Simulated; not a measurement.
# Cu3NbS4, PBE: a self-consistent calculation at fixed positions

Program: an electronic-structure code (development build), plane waves with its own PAW datasets. The cell is disordered. It was generated, and needn't be a real material.

## Input

Lengths are in Å, energies in eV and positions fractional. Keys for the starting density, mixing and convergence are left out.

```yaml
crystal:
  lattice:
    - [5.742522, 0.114956, -0.505571]
    - [-0.830934, 4.73342, 0.961246]
    - [0.95395, 0.819592, 6.611457]
  atoms:
    - { symbol: Cu, position: [0.812652, 0.183947, 0.501314] }
    - { symbol: Cu, position: [0.5808, 0.857058, 0.238741] }
    - { symbol: Cu, position: [0.297309, 0.284808, 0.288118] }
    - { symbol: Nb, position: [0.176107, 0.634725, 0.661254] }
    - { symbol: S, position: [0.606336, 0.429985, 0.811214] }
    - { symbol: S, position: [0.890158, 0.917821, 0.896375] }
    - { symbol: S, position: [0.905186, 0.368634, 0.077372] }
    - { symbol: S, position: [0.096634, 0.77435, 0.22029] }
kpoints:
  mp_grid: { grid: [3, 4, 3], shift: [0.0, 0.5, 0.5] }
magnetization:
  spin_polarized: false
scf:
  occupations: { method: fermi_dirac }
  lower_state_search: "off"
hamiltonian:
  pseudopotentials: { kind: paw }
  xc: pbe
basis:
  ecutwfc: 420
```

## Result

- Free energy: -28028.9854 eV per cell, -3503.6232 eV per atom (its zero depends on the PAW datasets)
- Energy extrapolated to zero smearing: -28028.8680 eV per cell
- Valence electrons: 94
- k-points at the start of the run: 18
- Spin: not polarised

Electrons near each atom are the smooth valence density's integral over a sphere (radii in Å: Cu 1.40, Nb 1.40, S 1.32). The spheres may overlap, only waves up to 11 Å⁻¹ are summed, and the values aren't ionic charges.

| Atom | Electrons |
|---|---|
| Cu 1 | 17.99 |
| Cu 2 | 18.01 |
| Cu 3 | 18.01 |
| Nb 4 | 10.74 |
| S 5 | 5.00 |
| S 6 | 5.06 |
| S 7 | 5.11 |
| S 8 | 5.07 |

Long-wave Fourier components of the smooth valence density, as the integral over the cell of the density times exp(-iG·r), in electrons:

| h k l | d, Å | Re | Im |
|---|---|---|---|
| 0 0 1 | 6.408 | -15.3 | -25.1 |
| 1 0 0 | 5.650 | -1.35 | 4.47 |
| 0 1 0 | 4.609 | 4.99 | -10.2 |
| 1 0 1 | 4.493 | -9.28 | 14.8 |
| 0 1 1 | 4.425 | -8.25 | 2.79 |
| 1 0 -1 | 4.022 | 1.89 | -19.0 |
| 1 -1 0 | 3.962 | -5.79 | 23.3 |
| 1 -1 -1 | 3.680 | -1.16 | 1.12 |
| 1 1 1 | 3.316 | -17.2 | 24.4 |
| 0 1 -1 | 3.301 | 2.19 | 25.3 |
| 1 1 0 | 3.277 | -3.83 | 10.0 |
| 0 0 2 | 3.204 | -18.6 | -0.36 |
| 1 -1 1 | 3.127 | 21.8 | -23.2 |
| 0 1 2 | 3.104 | 14.1 | -13.6 |

This state isn't known to be the ground state.
